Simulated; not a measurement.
# Ge12, r2SCAN: a self-consistent calculation at fixed positions

Program: an electronic-structure code (development build), plane waves with its own PAW datasets. The cell is a known structure type with other elements put in, at an estimated volume. It was generated, and needn't be a real material.

## Input

Lengths are in Å, energies in eV and positions fractional. Keys for the starting density, mixing and convergence are left out.

```yaml
crystal:
  lattice:
    - [6.96419, 0.0, 0.0]
    - [-3.482095, 6.031176, 0.0]
    - [-3.482095, 2.010392, 5.943968]
  atoms:
    - { symbol: Ge, position: [0.0104, 0.9896, 0.6781] }
    - { symbol: Ge, position: [0.0104, 0.3427, 0.6781] }
    - { symbol: Ge, position: [0.6573, 0.9896, 0.6781] }
    - { symbol: Ge, position: [0.9896, 0.0104, 0.3219] }
    - { symbol: Ge, position: [0.3427, 0.0104, 0.3219] }
    - { symbol: Ge, position: [0.9896, 0.6573, 0.3219] }
    - { symbol: Ge, position: [0.2206, 0.7794, 0.0735] }
    - { symbol: Ge, position: [0.2206, 0.3677, 0.0735] }
    - { symbol: Ge, position: [0.6323, 0.7794, 0.0735] }
    - { symbol: Ge, position: [0.7794, 0.2206, 0.9265] }
    - { symbol: Ge, position: [0.3677, 0.2206, 0.9265] }
    - { symbol: Ge, position: [0.7794, 0.6323, 0.9265] }
kpoints:
  mp_grid: { grid: [3, 3, 3], shift: [0.0, 0.0, 0.5] }
magnetization:
  spin_polarized: false
scf:
  occupations: { method: gaussian, width: 0.0679 }
  lower_state_search: "off"
hamiltonian:
  pseudopotentials: { kind: paw }
  xc: r2scan
basis:
  ecutwfc: 500
```

## Result

- Free energy: -51624.2974 eV per cell, -4302.0248 eV per atom (its zero depends on the PAW datasets)
- Energy extrapolated to zero smearing: -51624.2817 eV per cell
- Valence electrons: 168
- k-points at the start of the run: 6
- Spin: not polarised

Electrons near each atom are the smooth valence density's integral over a sphere (radii in Å: Ge 1.40). The spheres may overlap, only waves up to 11 Å⁻¹ are summed, and the values aren't ionic charges.

| Atom | Electrons |
|---|---|
| Ge 1 | 13.29 |
| Ge 2 | 13.29 |
| Ge 3 | 13.29 |
| Ge 4 | 13.29 |
| Ge 5 | 13.29 |
| Ge 6 | 13.29 |
| Ge 7 | 13.13 |
| Ge 8 | 13.13 |
| Ge 9 | 13.13 |
| Ge 10 | 13.13 |
| Ge 11 | 13.13 |
| Ge 12 | 13.13 |

Long-wave Fourier components of the smooth valence density, as its integral over the cell times exp(-iG·r), in electrons:

| h k l | d, Å | Re | Im |
|---|---|---|---|
| 0 0 1 | 5.944 | 34.4 | 0.00 |
| 0 1 0 | 5.713 | 28.1 | 0.00 |
| 1 0 0 | 5.713 | 28.1 | 0.00 |
| 1 -1 -1 | 5.713 | 28.1 | 0.00 |
| 0 1 1 | 4.996 | 6.57 | 0.00 |
| 1 0 -1 | 4.996 | 6.57 | 0.00 |
| 1 -1 0 | 4.996 | 6.57 | 0.00 |
| 0 1 -1 | 3.585 | -44.2 | 0.00 |
| 1 0 1 | 3.585 | -44.2 | 0.00 |
| 1 -1 -2 | 3.585 | -44.2 | 0.00 |
| 1 1 0 | 3.482 | -18.9 | 0.00 |
| 1 -2 -1 | 3.482 | -18.9 | 0.00 |
| 2 -1 -1 | 3.482 | -18.9 | 0.00 |
| 0 1 2 | 3.070 | -12.8 | 0.00 |

This state isn't known to be the ground state.
